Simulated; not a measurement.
# Hf4Ga4, PBE: a self-consistent calculation at fixed positions

Program: an electronic-structure code (development build), plane waves with its own PAW datasets. The cell is a known structure type with other elements put in, at an estimated volume. It was generated, and needn't be a real material.

## Input

Lengths are in Å, energies in eV and positions fractional. Keys for the starting density, mixing and convergence are left out.

```yaml
crystal:
  lattice:
    - [-3.175453, 3.175453, 3.858264]
    - [3.175453, -3.175453, 3.858264]
    - [3.175453, 3.175453, -3.858264]
  atoms:
    - { symbol: Hf, position: [0.19, 0.19, 0.0] }
    - { symbol: Hf, position: [0.81, 0.81, 0.0] }
    - { symbol: Hf, position: [0.75, 0.25, 0.5] }
    - { symbol: Hf, position: [0.25, 0.75, 0.5] }
    - { symbol: Ga, position: [0.3, 0.3, 0.6] }
    - { symbol: Ga, position: [0.3, 0.7, 0.0] }
    - { symbol: Ga, position: [0.7, 0.7, 0.4] }
    - { symbol: Ga, position: [0.7, 0.3, 0.0] }
kpoints:
  mp_grid: { grid: [4, 4, 4], shift: [0.0, 0.0, 0.0] }
magnetization:
  spin_polarized: false
scf:
  occupations: { method: fermi_dirac, width: 0.0151 }
  lower_state_search: "off"
hamiltonian:
  pseudopotentials: { kind: paw }
  xc: pbe
basis:
  ecutwfc: 420
```

## Result

- Free energy: -78020.0374 eV per cell, -9752.5047 eV per atom (its zero depends on the PAW datasets)
- Energy extrapolated to zero smearing: -78020.0362 eV per cell
- Valence electrons: 156
- k-points at the start of the run: 13
- Spin: not polarised

Electrons near each atom are the smooth valence density's integral over a sphere (radii in Å: Hf 1.40, Ga 1.40). The spheres may overlap, only waves up to 11 Å⁻¹ are summed, and the values aren't ionic charges.

| Atom | Electrons |
|---|---|
| Hf 1 | 23.92 |
| Hf 2 | 23.92 |
| Hf 3 | 23.84 |
| Hf 4 | 23.84 |
| Ga 5 | 12.23 |
| Ga 6 | 12.23 |
| Ga 7 | 12.23 |
| Ga 8 | 12.23 |

Long-wave Fourier components of the smooth valence density, as its integral over the cell times exp(-iG·r), in electrons:

| h k l | d, Å | Re | Im |
|---|---|---|---|
| 0 1 0 | 4.904 | 2.39 | 0.00 |
| 0 1 -1 | 4.904 | 2.39 | 0.00 |
| 1 0 0 | 4.904 | 2.39 | 0.00 |
| 1 0 -1 | 4.904 | 2.39 | 0.00 |
| 0 0 1 | 4.491 | 4.22 | 0.00 |
| 1 -1 0 | 4.491 | 4.22 | 0.00 |
| 1 1 -1 | 3.858 | -28.1 | 0.00 |
| 1 -1 1 | 3.175 | 41.5 | 0.00 |
| 1 -1 -1 | 3.175 | 41.5 | 0.00 |
| 1 1 0 | 2.926 | 12.7 | 0.00 |
| 0 2 -1 | 2.926 | 12.7 | 0.00 |
| 1 1 -2 | 2.926 | 12.7 | 0.00 |
| 2 0 -1 | 2.926 | 12.7 | 0.00 |
| 1 0 1 | 2.665 | 20.2 | 0.00 |

This state isn't known to be the ground state.
